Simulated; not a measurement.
# Cl6FeMg2, PBE: a self-consistent calculation at fixed positions

Program: an electronic-structure code (development build), plane waves with its own PAW datasets. The cell is a known structure type with other elements put in, at an estimated volume. It was generated, and needn't be a real material.

## Input

Lengths are in Å, energies in eV and positions fractional. Keys for the starting density, mixing and convergence are left out.

```yaml
crystal:
  lattice:
    - [6.817277, 0.0, 0.0]
    - [-3.408639, 5.903936, 0.0]
    - [0.0, 0.0, 5.527028]
  atoms:
    - { symbol: Cl, position: [0.17, 0.83, 0.25] }
    - { symbol: Cl, position: [0.17, 0.34, 0.25] }
    - { symbol: Cl, position: [0.66, 0.83, 0.25] }
    - { symbol: Cl, position: [0.83, 0.17, 0.75] }
    - { symbol: Cl, position: [0.34, 0.17, 0.75] }
    - { symbol: Cl, position: [0.83, 0.66, 0.75] }
    - { symbol: Fe, position: [0.0, 0.0, 0.0] }
    - { symbol: Mg, position: [0.6667, 0.3333, 0.25] }
    - { symbol: Mg, position: [0.3333, 0.6667, 0.75] }
kpoints:
  mp_grid: { grid: [3, 3, 3], shift: [0.0, 0.0, 0.0] }
magnetization:
  spin_polarized: false
scf:
  occupations: { method: fermi_dirac }
  lower_state_search: "off"
hamiltonian:
  pseudopotentials: { kind: paw }
  xc: pbe
basis:
  ecutwfc: 420
```

## Result

- Free energy: -14810.8412 eV per cell, -1645.6490 eV per atom (its zero depends on the PAW datasets)
- Energy extrapolated to zero smearing: -14810.7560 eV per cell
- Valence electrons: 78
- k-points at the start of the run: 10
- Spin: not polarised

Electrons near each atom are the smooth valence density's integral over a sphere (radii in Å: Cl 1.28, Fe 1.40, Mg 1.40). The spheres may overlap, only waves up to 11 Å⁻¹ are summed, and the values aren't ionic charges.

| Atom | Electrons |
|---|---|
| Cl 1 | 6.15 |
| Cl 2 | 6.15 |
| Cl 3 | 6.15 |
| Cl 4 | 6.15 |
| Cl 5 | 6.15 |
| Cl 6 | 6.15 |
| Fe 7 | 15.35 |
| Mg 8 | 8.30 |
| Mg 9 | 8.30 |

Long-wave Fourier components of the smooth valence density, as its integral over the cell times exp(-iG·r), in electrons:

| h k l | d, Å | Re | Im |
|---|---|---|---|
| 0 1 0 | 5.904 | 10.9 | 0.00 |
| 1 0 0 | 5.904 | 10.9 | 0.00 |
| 1 -1 0 | 5.904 | 10.9 | 0.00 |
| 0 0 1 | 5.527 | 14.3 | 0.00 |
| 0 1 1 | 4.035 | 8.38 | 0.00 |
| 0 1 -1 | 4.035 | 17.3 | 0.00 |
| 1 0 1 | 4.035 | 17.3 | 0.00 |
| 1 0 -1 | 4.035 | 8.38 | 0.00 |
| 1 -1 1 | 4.035 | 8.39 | 0.00 |
| 1 -1 -1 | 4.035 | 17.3 | 0.00 |
| 1 1 0 | 3.409 | 18.3 | 0.00 |
| 1 -2 0 | 3.409 | 18.3 | 0.00 |
| 2 -1 0 | 3.409 | 18.3 | 0.00 |
| 0 2 0 | 2.952 | -5.87 | 0.00 |

This state isn't known to be the ground state.
